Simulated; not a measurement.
# Zn2Na2Sb2, PBE0: a self-consistent calculation at fixed positions

Program: an electronic-structure code (development build), plane waves with its own PAW datasets. The cell is strained, with displaced atoms. It was generated, and needn't be a real material.

## Input

Lengths are in Å, energies in eV and positions fractional. Keys for the starting density, mixing and convergence are left out.

```yaml
crystal:
  lattice:
    - [4.513361, 0.038762, -0.01237]
    - [0.038762, 4.626701, 0.011716]
    - [-0.020868, 0.019765, 7.669275]
  atoms:
    - { symbol: Zn, position: [0.738788, 0.257301, 0.490172] }
    - { symbol: Zn, position: [0.233833, 0.806299, 0.508078] }
    - { symbol: Na, position: [0.258131, 0.235074, 0.116809] }
    - { symbol: Na, position: [0.688208, 0.770483, 0.832625] }
    - { symbol: Sb, position: [0.249007, 0.219259, 0.725686] }
    - { symbol: Sb, position: [0.786504, 0.787884, 0.264843] }
kpoints:
  mp_grid: { grid: [2, 2, 1], shift: [0, 0, 0] }
magnetization:
  spin_polarized: false
scf:
  occupations: { method: gaussian, width: 0.0319 }
hamiltonian:
  pseudopotentials: { kind: paw }
  xc: pbe0
basis:
  ecutwfc: 420
```

## Result

The hybrid ran on the mesh above. Its free energy and density were then corrected to a 4×4×3 mesh, by adding the change that a PBE run showed between the two meshes.

- Free energy: -22589.1577 eV per cell, -3764.8596 eV per atom (its zero depends on the PAW datasets)
- Valence electrons: 72
- k-points at the start of the run: 4
- Spin: not polarised

Electrons near each atom are the smooth valence density's integral over a sphere (radii in Å: Zn 1.40, Na 1.40, Sb 1.40). The spheres may overlap, only waves up to 11 Å⁻¹ are summed, and the values aren't ionic charges.

| Atom | Electrons |
|---|---|
| Zn 1 | 10.98 |
| Zn 2 | 11.08 |
| Na 3 | 8.23 |
| Na 4 | 8.23 |
| Sb 5 | 13.20 |
| Sb 6 | 13.12 |

Long-wave Fourier components of the smooth valence density, as the integral over the cell of the density times exp(-iG·r), in electrons:

| h k l | d, Å | Re | Im |
|---|---|---|---|
| 0 0 1 | 7.669 | -15.4 | 1.42 |
| 0 1 0 | 4.626 | 9.83 | -0.77 |
| 1 0 0 | 4.513 | -0.23 | -0.84 |
| 0 1 1 | 3.970 | 6.49 | -0.53 |
| 0 1 -1 | 3.952 | -11.3 | -0.67 |
| 1 0 -1 | 3.899 | -13.6 | 3.01 |
| 1 0 1 | 3.880 | 9.22 | -5.86 |
| 0 0 2 | 3.835 | -4.88 | -1.98 |
| 1 1 0 | 3.258 | -14.0 | -1.64 |
| 1 -1 0 | 3.203 | 14.7 | -4.17 |
| 1 1 -1 | 2.999 | -29.8 | 2.71 |
| 1 1 1 | 2.998 | -15.4 | -1.24 |
| 1 -1 -1 | 2.964 | 23.0 | 5.28 |
| 0 1 2 | 2.960 | -16.0 | -5.02 |

This state isn't known to be the ground state.
